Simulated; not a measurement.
# Zr4O8, r2SCAN: a self-consistent calculation at fixed positions

Program: an electronic-structure code (development build), plane waves with its own PAW datasets. The cell matches entry 2108452 of the Crystallography Open Database, at 0.985 times its volume per atom.

## Input

Lengths are in Å, energies in eV and positions fractional. Keys for the starting density, mixing and convergence are left out.

```yaml
crystal:
  lattice:
    - [5.09750779, 0.0, 0.0]
    - [0.0, 5.18092133, 0.0]
    - [-0.82647555, 0.0, 5.19003365]
  atoms:
    - { symbol: Zr, position: [0.2759, 0.0378, 0.2102] }
    - { symbol: Zr, position: [0.7241, 0.5378, 0.2898] }
    - { symbol: Zr, position: [0.7241, 0.9622, 0.7898] }
    - { symbol: Zr, position: [0.2759, 0.4622, 0.7102] }
    - { symbol: O, position: [0.0727, 0.34, 0.3382] }
    - { symbol: O, position: [0.9273, 0.84, 0.1618] }
    - { symbol: O, position: [0.9273, 0.66, 0.6618] }
    - { symbol: O, position: [0.0727, 0.16, 0.8382] }
    - { symbol: O, position: [0.4486, 0.7587, 0.4823] }
    - { symbol: O, position: [0.5514, 0.2587, 0.0177] }
    - { symbol: O, position: [0.5514, 0.2413, 0.5177] }
    - { symbol: O, position: [0.4486, 0.7413, 0.9823] }
kpoints:
  mp_grid: { grid: [4, 4, 4], shift: [0.5, 0.5, 0.5] }
magnetization:
  spin_polarized: false
scf:
  occupations: { method: gaussian, width: 0.0858 }
  lower_state_search: "off"
hamiltonian:
  pseudopotentials: { kind: paw }
  xc: r2scan
basis:
  ecutwfc: 500
```

## Result

- Free energy: -21352.8066 eV per cell, -1779.4006 eV per atom (its zero depends on the PAW datasets)
- Energy extrapolated to zero smearing: -21352.8066 eV per cell
- Valence electrons: 96
- k-points at the start of the run: 16
- Spin: not polarised

Electrons near each atom are the smooth valence density's integral over a sphere (radii in Å: Zr 1.40, O 0.95). The spheres may overlap, only waves up to 11 Å⁻¹ are summed, and the values aren't ionic charges.

| Atom | Electrons |
|---|---|
| Zr 1 | 10.36 |
| Zr 2 | 10.36 |
| Zr 3 | 10.36 |
| Zr 4 | 10.36 |
| O 5 | 5.85 |
| O 6 | 5.85 |
| O 7 | 5.85 |
| O 8 | 5.85 |
| O 9 | 5.85 |
| O 10 | 5.85 |
| O 11 | 5.85 |
| O 12 | 5.85 |

Long-wave Fourier components of the smooth valence density, as its integral over the cell times exp(-iG·r), in electrons:

| h k l | d, Å | Re | Im |
|---|---|---|---|
| 1 0 0 | 5.034 | -6.70 | 0.00 |
| 0 1 1 | 3.667 | 11.5 | 0.00 |
| 0 1 -1 | 3.667 | 11.5 | 0.00 |
| 1 1 0 | 3.610 | -7.59 | 0.00 |
| 1 -1 0 | 3.610 | 7.59 | 0.00 |
| 1 1 -1 | 3.134 | 23.7 | 0.00 |
| 1 -1 -1 | 3.134 | 23.7 | 0.00 |
| 1 1 1 | 2.818 | -12.1 | 0.00 |
| 1 -1 1 | 2.818 | -12.1 | 0.00 |
| 0 0 2 | 2.595 | -8.56 | 0.00 |
| 0 2 0 | 2.591 | -6.10 | 0.00 |
| 2 0 0 | 2.517 | 4.88 | 0.00 |
| 1 0 -2 | 2.470 | -17.0 | 0.00 |
| 0 1 2 | 2.320 | 6.06 | 0.00 |

This state isn't known to be the ground state.
